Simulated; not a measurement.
# Ge4Lu4Au4, a composed functional: a self-consistent calculation at fixed positions

Program: an electronic-structure code (development build), plane waves with its own PAW datasets. The cell is strained, with displaced atoms. It was generated, and needn't be a real material.

## Input

Lengths are in Å, energies in eV and positions fractional. Keys for the starting density, mixing and convergence are left out.

```yaml
crystal:
  lattice:
    - [6.373604, 3.642949, 0.007411]
    - [-2.13434, 3.659933, -0.005715]
    - [0.010665, -0.004567, 6.849155]
  atoms:
    - { symbol: Ge, position: [0.16823, 0.504093, 0.284747] }
    - { symbol: Ge, position: [0.666049, 0.984693, 0.278672] }
    - { symbol: Ge, position: [0.320653, 0.001966, 0.787378] }
    - { symbol: Ge, position: [0.828517, 0.495731, 0.798147] }
    - { symbol: Lu, position: [0.000703, 0.998534, 0.002209] }
    - { symbol: Lu, position: [0.498986, 0.505974, 0.982684] }
    - { symbol: Lu, position: [0.002131, 0.00492, 0.496062] }
    - { symbol: Lu, position: [0.50509, 0.501392, 0.479859] }
    - { symbol: Au, position: [0.178313, 0.499657, 0.693985] }
    - { symbol: Au, position: [0.661512, 0.999376, 0.701154] }
    - { symbol: Au, position: [0.319575, 0.026027, 0.194744] }
    - { symbol: Au, position: [0.835376, 0.491328, 0.202877] }
kpoints:
  mp_grid: { grid: [3, 4, 3], shift: [0.0, 0.5, 0.0] }
magnetization:
  spin_polarized: false
scf:
  occupations: { method: gaussian, width: 0.0236 }
  lower_state_search: "off"
hamiltonian:
  pseudopotentials: { kind: paw }
  xc: { exchange: { pbe: 0.25, slater: 0.75 }, correlation: pbe }
basis:
  ecutwfc: 420
```

## Result

- Free energy: -126274.9402 eV per cell, -10522.9117 eV per atom (its zero depends on the PAW datasets)
- Energy extrapolated to zero smearing: -126274.9401 eV per cell
- Valence electrons: 232
- k-points at the start of the run: 18
- Spin: not polarised

Electrons near each atom are the smooth valence density's integral over a sphere (radii in Å: Ge 1.40, Lu 1.40, Au 1.40). The spheres may overlap, only waves up to 11 Å⁻¹ are summed, and the values aren't ionic charges.

| Atom | Electrons |
|---|---|
| Ge 1 | 13.44 |
| Ge 2 | 13.32 |
| Ge 3 | 13.42 |
| Ge 4 | 13.29 |
| Lu 5 | 23.14 |
| Lu 6 | 23.09 |
| Lu 7 | 23.05 |
| Lu 8 | 23.07 |
| Au 9 | 18.22 |
| Au 10 | 18.18 |
| Au 11 | 18.26 |
| Au 12 | 18.24 |

Long-wave Fourier components of the smooth valence density, as the integral over the cell of the density times exp(-iG·r), in electrons:

| h k l | d, Å | Re | Im |
|---|---|---|---|
| 1 0 0 | 7.341 | 0.34 | -1.88 |
| 0 0 1 | 6.849 | 1.53 | -1.77 |
| 1 0 1 | 5.013 | 1.11 | -2.44 |
| 1 0 -1 | 5.003 | -0.14 | 3.13 |
| 0 1 0 | 4.237 | -0.20 | -1.74 |
| 1 -1 0 | 3.683 | 32.2 | -0.19 |
| 2 0 0 | 3.671 | 23.0 | -3.40 |
| 1 1 0 | 3.656 | 28.2 | -2.67 |
| 0 1 -1 | 3.607 | 2.06 | -0.34 |
| 0 1 1 | 3.599 | -0.30 | 0.28 |
| 0 0 2 | 3.425 | -5.28 | -3.63 |
| 1 -1 1 | 3.248 | -7.07 | -24.1 |
| 1 -1 -1 | 3.239 | 7.28 | -19.7 |
| 2 0 1 | 3.238 | 5.14 | 20.8 |

This state isn't known to be the ground state.
